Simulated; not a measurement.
# Zr2S10B4, LDA: a self-consistent calculation at fixed positions

Program: an electronic-structure code (development build), plane waves with its own PAW datasets. The cell is a known structure type with other elements put in, then strained and with its atoms displaced. It was generated, and needn't be a real material.

## Input

Lengths are in Å, energies in eV and positions fractional. Keys for the starting density, mixing and convergence are left out.

```yaml
crystal:
  lattice:
    - [4.9608, -0.003248, 0.089078]
    - [-0.005249, 8.14465, -0.067627]
    - [-1.94502, -0.058362, 7.039153]
  atoms:
    - { symbol: Zr, position: [0.154874, 0.228186, 0.392218] }
    - { symbol: Zr, position: [0.870581, 0.75524, 0.575888] }
    - { symbol: S, position: [0.075457, 0.249062, 0.014222] }
    - { symbol: S, position: [0.916123, 0.750064, 0.009105] }
    - { symbol: S, position: [0.596219, 0.241243, 0.215781] }
    - { symbol: S, position: [0.40859, 0.753707, 0.784604] }
    - { symbol: S, position: [0.868132, 0.090298, 0.644229] }
    - { symbol: S, position: [0.160877, 0.575283, 0.353855] }
    - { symbol: S, position: [0.152986, 0.922346, 0.346196] }
    - { symbol: S, position: [0.828994, 0.4179, 0.635983] }
    - { symbol: S, position: [0.497942, 0.243713, 0.810359] }
    - { symbol: S, position: [0.491093, 0.732274, 0.164087] }
    - { symbol: B, position: [0.836838, 0.250527, 0.782708] }
    - { symbol: B, position: [0.18117, 0.744853, 0.202713] }
    - { symbol: B, position: [0.374085, 0.257205, 0.022138] }
    - { symbol: B, position: [0.630686, 0.775642, 0.005383] }
kpoints:
  mp_grid: { grid: [4, 3, 3], shift: [0.0, 0.5, 0.0] }
magnetization:
  spin_polarized: false
scf:
  occupations: { method: fermi_dirac, width: 0.0217 }
  lower_state_search: "off"
hamiltonian:
  pseudopotentials: { kind: paw }
  xc: lda
basis:
  ecutwfc: 420
```

## Result

- Free energy: -17448.6206 eV per cell, -1090.5388 eV per atom (its zero depends on the PAW datasets)
- Energy extrapolated to zero smearing: -17448.6206 eV per cell
- Valence electrons: 96
- k-points at the start of the run: 19
- Spin: not polarised

Electrons near each atom are the smooth valence density's integral over a sphere (radii in Å: Zr 1.40, S 1.32, B 1.15). The spheres may overlap, only waves up to 11 Å⁻¹ are summed, and the values aren't ionic charges.

| Atom | Electrons |
|---|---|
| Zr 1 | 9.76 |
| Zr 2 | 9.63 |
| S 3 | 6.20 |
| S 4 | 6.39 |
| S 5 | 5.78 |
| S 6 | 5.56 |
| S 7 | 5.67 |
| S 8 | 5.50 |
| S 9 | 5.58 |
| S 10 | 5.53 |
| S 11 | 5.80 |
| S 12 | 6.27 |
| B 13 | 4.24 |
| B 14 | 4.36 |
| B 15 | 4.50 |
| B 16 | 4.81 |

Long-wave Fourier components of the smooth valence density, as its integral over the cell times exp(-iG·r), in electrons:

| h k l | d, Å | Re | Im |
|---|---|---|---|
| 0 1 0 | 8.144 | 1.87 | -0.55 |
| 0 0 1 | 7.072 | -6.19 | -2.81 |
| 0 1 -1 | 5.385 | -1.14 | 0.54 |
| 0 1 1 | 5.296 | -0.16 | 0.22 |
| 1 0 0 | 4.805 | 11.2 | -1.18 |
| 1 0 -1 | 4.534 | 2.28 | 0.54 |
| 1 -1 0 | 4.149 | 5.85 | -1.13 |
| 1 1 0 | 4.128 | -3.07 | -0.35 |
| 0 2 0 | 4.072 | -37.2 | -2.51 |
| 1 1 -1 | 3.971 | 0.94 | -1.74 |
| 1 -1 -1 | 3.952 | -2.75 | 4.54 |
| 1 0 1 | 3.582 | -26.3 | -0.82 |
| 0 2 -1 | 3.555 | -6.15 | 0.39 |
| 0 0 2 | 3.536 | -1.13 | -1.58 |

This state isn't known to be the ground state.
